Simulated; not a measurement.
# Cl8Li4, r2SCAN: a self-consistent calculation at fixed positions

Program: an electronic-structure code (development build), plane waves with its own PAW datasets. The cell is a known structure type with other elements put in, at an estimated volume. It was generated, and needn't be a real material.

## Input

Lengths are in Å, energies in eV and positions fractional. Keys for the starting density, mixing and convergence are left out.

```yaml
crystal:
  lattice:
    - [8.067478, 0.0, 0.0]
    - [0.0, 10.014195, 0.0]
    - [0.0, 0.0, 3.770669]
  atoms:
    - { symbol: Cl, position: [0.1194, 0.1028, 0.25] }
    - { symbol: Cl, position: [0.8806, 0.8972, 0.75] }
    - { symbol: Cl, position: [0.6194, 0.3972, 0.75] }
    - { symbol: Cl, position: [0.3806, 0.6028, 0.25] }
    - { symbol: Cl, position: [0.8417, 0.6139, 0.25] }
    - { symbol: Cl, position: [0.1583, 0.3861, 0.75] }
    - { symbol: Cl, position: [0.3417, 0.8861, 0.75] }
    - { symbol: Cl, position: [0.6583, 0.1139, 0.25] }
    - { symbol: Li, position: [0.1083, 0.8111, 0.25] }
    - { symbol: Li, position: [0.8917, 0.1889, 0.75] }
    - { symbol: Li, position: [0.6083, 0.6889, 0.75] }
    - { symbol: Li, position: [0.3917, 0.3111, 0.25] }
kpoints:
  mp_grid: { grid: [3, 2, 5], shift: [0.5, 0.5, 0.5] }
magnetization:
  spin_polarized: false
scf:
  occupations: { method: fermi_dirac }
  lower_state_search: "off"
hamiltonian:
  pseudopotentials: { kind: paw }
  xc: r2scan
basis:
  ecutwfc: 500
```

## Result

- Free energy: -9499.8706 eV per cell, -791.6559 eV per atom (its zero depends on the PAW datasets)
- Energy extrapolated to zero smearing: -9499.5722 eV per cell
- Valence electrons: 68
- k-points at the start of the run: 6
- Spin: not polarised

Electrons near each atom are the smooth valence density's integral over a sphere (radii in Å: Cl 1.28, Li 1.40). The spheres may overlap, only waves up to 11 Å⁻¹ are summed, and the values aren't ionic charges.

| Atom | Electrons |
|---|---|
| Cl 1 | 6.03 |
| Cl 2 | 6.03 |
| Cl 3 | 6.03 |
| Cl 4 | 6.03 |
| Cl 5 | 6.02 |
| Cl 6 | 6.02 |
| Cl 7 | 6.02 |
| Cl 8 | 6.02 |
| Li 9 | 2.30 |
| Li 10 | 2.30 |
| Li 11 | 2.30 |
| Li 12 | 2.30 |

Long-wave Fourier components of the smooth valence density, as its integral over the cell times exp(-iG·r), in electrons:

| h k l | d, Å | Re | Im |
|---|---|---|---|
| 1 1 0 | 6.282 | 6.94 | 0.00 |
| 1 -1 0 | 6.282 | 6.94 | 0.00 |
| 0 2 0 | 5.007 | 2.84 | 0.00 |
| 1 2 0 | 4.254 | 7.19 | 0.00 |
| 1 -2 0 | 4.254 | -7.19 | 0.00 |
| 2 0 0 | 4.034 | -4.73 | 0.00 |
| 2 1 0 | 3.742 | -14.5 | 0.00 |
| 2 -1 0 | 3.742 | 14.5 | 0.00 |
| 1 0 1 | 3.416 | -2.12 | 0.00 |
| 1 0 -1 | 3.416 | 2.12 | 0.00 |
| 1 1 1 | 3.233 | 3.96 | 0.00 |
| 1 1 -1 | 3.233 | -3.96 | 0.00 |
| 1 -1 1 | 3.233 | -3.96 | 0.00 |
| 1 -1 -1 | 3.233 | 3.96 | 0.00 |

This state isn't known to be the ground state.
